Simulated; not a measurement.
# O6Ba2Te2, PBE: a self-consistent calculation at fixed positions

Program: an electronic-structure code (development build), plane waves with its own PAW datasets. The cell is a slab in vacuum. It was generated, and needn't be a real material.

## Input

Lengths are in Å, energies in eV and positions fractional. Keys for the starting density, mixing and convergence are left out.

```yaml
crystal:
  lattice:
    - [7.169398, 0.0, 0.0]
    - [-1.329439, 4.539769, 0.0]
    - [0.0, 0.0, 13.328356]
  atoms:
    - { symbol: O, position: [0.32665, 0.17877, 0.060575] }
    - { symbol: O, position: [0.676243, 0.821627, 0.277817] }
    - { symbol: O, position: [0.673348, 0.818018, 0.053156] }
    - { symbol: O, position: [0.32728, 0.193105, 0.27066] }
    - { symbol: O, position: [0.110996, 0.664639, 0.16514] }
    - { symbol: O, position: [0.897085, 0.343614, 0.381558] }
    - { symbol: Ba, position: [0.688314, 0.331287, 0.166712] }
    - { symbol: Ba, position: [0.313123, 0.675413, 0.385518] }
    - { symbol: Te, position: [0.148616, 0.063337, 0.164686] }
    - { symbol: Te, position: [0.86387, 0.935898, 0.388631] }
kpoints:
  mp_grid: { grid: [3, 4, 1], shift: [0.5, 0.0, 0.0] }
magnetization:
  spin_polarized: false
scf:
  occupations: { method: fermi_dirac }
  lower_state_search: "off"
hamiltonian:
  pseudopotentials: { kind: paw }
  xc: pbe
basis:
  ecutwfc: 420
```

## Result

- Free energy: -29260.8417 eV per cell, -2926.0842 eV per atom (its zero depends on the PAW datasets)
- Energy extrapolated to zero smearing: -29260.6644 eV per cell
- Valence electrons: 88
- k-points at the start of the run: 7
- Spin: not polarised

Electrons near each atom are the smooth valence density's integral over a sphere (radii in Å: O 0.95, Ba 1.40, Te 1.40). The spheres may overlap, only waves up to 11 Å⁻¹ are summed, and the values aren't ionic charges.

| Atom | Electrons |
|---|---|
| O 1 | 5.60 |
| O 2 | 5.60 |
| O 3 | 5.27 |
| O 4 | 5.70 |
| O 5 | 5.68 |
| O 6 | 5.64 |
| Ba 7 | 7.33 |
| Ba 8 | 7.30 |
| Te 9 | 14.90 |
| Te 10 | 14.41 |

Long-wave Fourier components of the smooth valence density, as the integral over the cell of the density times exp(-iG·r), in electrons:

| h k l | d, Å | Re | Im |
|---|---|---|---|
| 0 0 1 | 13.328 | 2.13 | -62.5 |
| 1 0 0 | 6.880 | 10.0 | -0.58 |
| 0 0 2 | 6.664 | -11.8 | -0.67 |
| 1 0 1 | 6.114 | -9.82 | -18.1 |
| 1 0 -1 | 6.114 | -5.12 | -1.51 |
| 1 0 2 | 4.787 | -16.4 | 8.99 |
| 1 0 -2 | 4.787 | 12.4 | 1.43 |
| 0 1 0 | 4.540 | 19.7 | 0.24 |
| 0 0 3 | 4.443 | -0.55 | -19.7 |
| 1 -1 0 | 4.400 | 16.9 | -0.80 |
| 0 1 1 | 4.297 | 0.67 | -20.1 |
| 0 1 -1 | 4.297 | 3.42 | 6.98 |
| 1 -1 1 | 4.178 | 0.93 | -25.7 |
| 1 -1 -1 | 4.178 | 7.18 | -3.21 |

This state isn't known to be the ground state.
